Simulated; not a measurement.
# Pb2Tl4Zr2S7, a composed functional: a self-consistent calculation at fixed positions

Program: an electronic-structure code (development build), plane waves with its own PAW datasets. The cell is a crystal's, with a point defect. It was generated, and needn't be a real material.

## Input

Lengths are in Å, energies in eV and positions fractional. Keys for the starting density, mixing and convergence are left out.

```yaml
crystal:
  lattice:
    - [-0.128265, 8.063792, 0.122733]
    - [7.727535, -4.152564, 0.013147]
    - [2.128533, -0.129813, -6.303936]
  atoms:
    - { symbol: Pb, position: [0.612916, 0.980787, 0.740364] }
    - { symbol: Pb, position: [0.370081, 0.99897, 0.258354] }
    - { symbol: Tl, position: [0.635207, 0.508472, 0.762886] }
    - { symbol: Tl, position: [0.128169, 0.503226, 0.747297] }
    - { symbol: Tl, position: [0.389324, 0.494393, 0.238858] }
    - { symbol: Tl, position: [0.905486, 0.521774, 0.259693] }
    - { symbol: Zr, position: [0.104211, 0.978638, 0.7469] }
    - { symbol: Zr, position: [0.909745, 0.035913, 0.237695] }
    - { symbol: S, position: [0.185828, 0.17338, 0.003326] }
    - { symbol: S, position: [0.020322, 0.830567, 0.500989] }
    - { symbol: S, position: [0.80832, 0.807853, 0.004379] }
    - { symbol: S, position: [0.001408, 0.185607, 0.50514] }
    - { symbol: S, position: [0.444557, 0.211667, 0.550147] }
    - { symbol: S, position: [0.587359, 0.82513, 0.459465] }
    - { symbol: S, position: [0.798679, 0.236118, 0.039129] }
kpoints:
  mp_grid: { grid: [3, 3, 3], shift: [0.0, 0.5, 0.5] }
magnetization:
  spin_polarized: false
scf:
  occupations: { method: fermi_dirac, width: 0.0593 }
  lower_state_search: "off"
hamiltonian:
  pseudopotentials: { kind: paw }
  xc:
    exchange: { pbe: { weight: 1.0, kappa: 0.496, mu: 0.2413 } }
    correlation: pbe
total_charge: -2
basis:
  ecutwfc: 420
```

## Result

- Free energy: -84367.1353 eV per cell, -5624.4757 eV per atom (its zero depends on the PAW datasets)
- Energy extrapolated to zero smearing: -84367.0905 eV per cell
- Valence electrons: 148
- k-points at the start of the run: 14
- Spin: not polarised

Electrons near each atom are the smooth valence density's integral over a sphere (radii in Å: Pb 1.40, Tl 1.40, Zr 1.40, S 1.32). The spheres may overlap, only waves up to 11 Å⁻¹ are summed, and the values aren't ionic charges.

| Atom | Electrons |
|---|---|
| Pb 1 | 12.00 |
| Pb 2 | 11.96 |
| Tl 3 | 11.22 |
| Tl 4 | 11.23 |
| Tl 5 | 11.22 |
| Tl 6 | 11.23 |
| Zr 7 | 10.31 |
| Zr 8 | 10.40 |
| S 9 | 5.54 |
| S 10 | 5.59 |
| S 11 | 5.43 |
| S 12 | 5.50 |
| S 13 | 5.33 |
| S 14 | 5.42 |
| S 15 | 5.39 |

Long-wave Fourier components of the smooth valence density, as its integral over the cell times exp(-iG·r), in electrons:

| h k l | d, Å | Re | Im |
|---|---|---|---|
| 0 1 0 | 7.283 | 12.2 | -3.01 |
| 1 -1 0 | 7.113 | 8.77 | 1.05 |
| 1 0 0 | 6.991 | 6.75 | 2.99 |
| 0 0 1 | 6.322 | -4.70 | -0.98 |
| 0 1 1 | 5.735 | -7.49 | -4.47 |
| 1 -1 -1 | 5.210 | 4.25 | 1.42 |
| 1 0 1 | 5.003 | -0.40 | 2.31 |
| 1 0 -1 | 4.428 | 6.28 | 6.04 |
| 1 -1 1 | 4.355 | 2.45 | 2.40 |
| 1 -2 0 | 4.197 | -0.85 | -0.14 |
| 0 1 -1 | 4.176 | -1.44 | -3.23 |
| 1 1 0 | 4.122 | -5.38 | -1.95 |
| 1 -2 -1 | 4.069 | -0.68 | -7.74 |
| 2 -1 0 | 4.029 | -2.07 | -2.50 |

This state isn't known to be the ground state.
